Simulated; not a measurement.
# RuTi, PBE0 with spin-orbit coupling: a self-consistent calculation at fixed positions

Program: an electronic-structure code (development build), plane waves with its own PAW datasets. The cell is strained, with displaced atoms. It was generated, and needn't be a real material.

## Input

Lengths are in Å, energies in eV and positions fractional. Keys for the starting density, mixing and convergence are left out.

```yaml
crystal:
  lattice:
    - [3.011188, 0.017193, -0.008839]
    - [0.017193, 2.998322, 0.021994]
    - [-0.008839, 0.021994, 2.994703]
  atoms:
    - { symbol: Ru, position: [0.963962, 0.991696, 0.028852], spin: 2, spin_axis: [-0.00295, 0.00734, 0.99997] }
    - { symbol: Ti, position: [0.569885, 0.459414, 0.489059], spin: 1, spin_axis: [-0.00295, 0.00734, 0.99997] }
kpoints:
  mp_grid: { grid: [4, 4, 4], shift: [0, 0, 0] }
magnetization:
  noncollinear: true
  spin_orbit: true
scf:
  occupations: { method: fermi_dirac, width: 0.1288 }
hamiltonian:
  pseudopotentials: { kind: paw_fr }
  xc: pbe0
basis:
  ecutwfc: 420
```

## Result

The hybrid ran on the mesh above. Its free energy and density were then corrected to a 6×6×6 mesh, by adding the change that a PBE run showed between the two meshes.

- Free energy: -8379.2880 eV per cell, -4189.6440 eV per atom (its zero depends on the PAW datasets)
- Valence electrons: 28
- k-points at the start of the run: 64
- Spin: spinor wavefunctions, with every site's spin moment under 0.01 μB

Electrons near each atom are the smooth valence density's integral over a sphere (radii in Å: Ru 1.40, Ti 1.40). The spheres may overlap, only waves up to 11 Å⁻¹ are summed, and the values aren't ionic charges.

| Atom | Electrons |
|---|---|
| Ru 1 | 15.63 |
| Ti 2 | 11.57 |

Long-wave Fourier components of the smooth valence density, as its integral over the cell times exp(-iG·r), in electrons:

| h k l | d, Å | Re | Im |
|---|---|---|---|
| 1 0 0 | 3.011 | 2.85 | 5.34 |
| 0 1 0 | 2.998 | 2.66 | -1.35 |
| 0 0 1 | 2.994 | 2.28 | -2.26 |
| 1 1 0 | 2.137 | 11.2 | 0.81 |
| 0 1 1 | 2.134 | 11.1 | 0.81 |
| 1 0 -1 | 2.130 | 10.3 | 0.03 |
| 1 0 1 | 2.117 | 11.0 | -1.56 |
| 1 -1 0 | 2.112 | 10.0 | -2.15 |
| 0 1 -1 | 2.103 | 11.0 | 2.37 |
| 1 1 1 | 1.744 | 0.49 | 0.88 |
| 1 -1 -1 | 1.738 | 1.27 | 4.17 |
| 1 1 -1 | 1.734 | 0.14 | 2.88 |
| 1 -1 1 | 1.714 | 1.14 | 2.18 |
| 2 0 0 | 1.506 | 4.66 | -0.96 |

This state isn't known to be the ground state.
